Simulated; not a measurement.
# O6Bi2GdRe, PBEsol: a self-consistent calculation at fixed positions

Program: an electronic-structure code (development build), plane waves with its own PAW datasets. The cell is a known structure type with other elements put in, at an estimated volume. It was generated, and needn't be a real material.

## Input

Lengths are in Å, energies in eV and positions fractional. Keys for the starting density, mixing and convergence are left out.

```yaml
crystal:
  lattice:
    - [0.0, 4.095251, 4.095251]
    - [4.095251, 0.0, 4.095251]
    - [4.095251, 4.095251, 0.0]
  atoms:
    - { symbol: O, position: [0.75, 0.25, 0.25] }
    - { symbol: O, position: [0.25, 0.75, 0.25] }
    - { symbol: O, position: [0.25, 0.75, 0.75] }
    - { symbol: O, position: [0.75, 0.25, 0.75] }
    - { symbol: O, position: [0.25, 0.25, 0.75] }
    - { symbol: O, position: [0.75, 0.75, 0.25] }
    - { symbol: Bi, position: [0.25, 0.25, 0.25] }
    - { symbol: Bi, position: [0.75, 0.75, 0.75] }
    - { symbol: Gd, position: [0.5, 0.5, 0.5] }
    - { symbol: Re, position: [0.0, 0.0, 0.0] }
kpoints:
  mp_grid: { grid: [4, 4, 4], shift: [0.0, 0.0, 0.0] }
magnetization:
  spin_polarized: false
scf:
  occupations: { method: methfessel_paxton, width: 0.0334 }
  lower_state_search: "off"
hamiltonian:
  pseudopotentials: { kind: paw }
  xc: pbesol
basis:
  ecutwfc: 420
```

## Result

- Free energy: -47804.9431 eV per cell, -4780.4943 eV per atom (its zero depends on the PAW datasets)
- Energy extrapolated to zero smearing: -47804.9418 eV per cell
- Valence electrons: 99
- k-points at the start of the run: 8
- Spin: not polarised

Electrons near each atom are the smooth valence density's integral over a sphere (radii in Å: O 0.95, Bi 1.40, Gd 1.40, Re 1.40). The spheres may overlap, only waves up to 11 Å⁻¹ are summed, and the values aren't ionic charges.

| Atom | Electrons |
|---|---|
| O 1 | 5.64 |
| O 2 | 5.64 |
| O 3 | 5.64 |
| O 4 | 5.64 |
| O 5 | 5.64 |
| O 6 | 5.64 |
| Bi 7 | 12.46 |
| Bi 8 | 12.46 |
| Gd 9 | 16.91 |
| Re 10 | 13.93 |

Long-wave Fourier components of the smooth valence density, as its integral over the cell times exp(-iG·r), in electrons:

| h k l | d, Å | Re | Im |
|---|---|---|---|
| 0 0 1 | 4.729 | -2.75 | 0.00 |
| 0 1 0 | 4.729 | -2.75 | 0.00 |
| 1 0 0 | 4.729 | -2.75 | 0.00 |
| 1 1 1 | 4.729 | -2.75 | 0.00 |
| 0 1 1 | 4.095 | 13.6 | 0.00 |
| 1 0 1 | 4.095 | 13.6 | 0.00 |
| 1 1 0 | 4.095 | 13.6 | 0.00 |
| 0 1 -1 | 2.896 | 24.3 | 0.00 |
| 1 0 -1 | 2.896 | 24.3 | 0.00 |
| 1 1 2 | 2.896 | 24.3 | 0.00 |
| 1 2 1 | 2.896 | 24.3 | 0.00 |
| 1 -1 0 | 2.896 | 24.3 | 0.00 |
| 2 1 1 | 2.896 | 24.3 | 0.00 |
| 1 1 -1 | 2.470 | -2.24 | 0.00 |

This state isn't known to be the ground state.
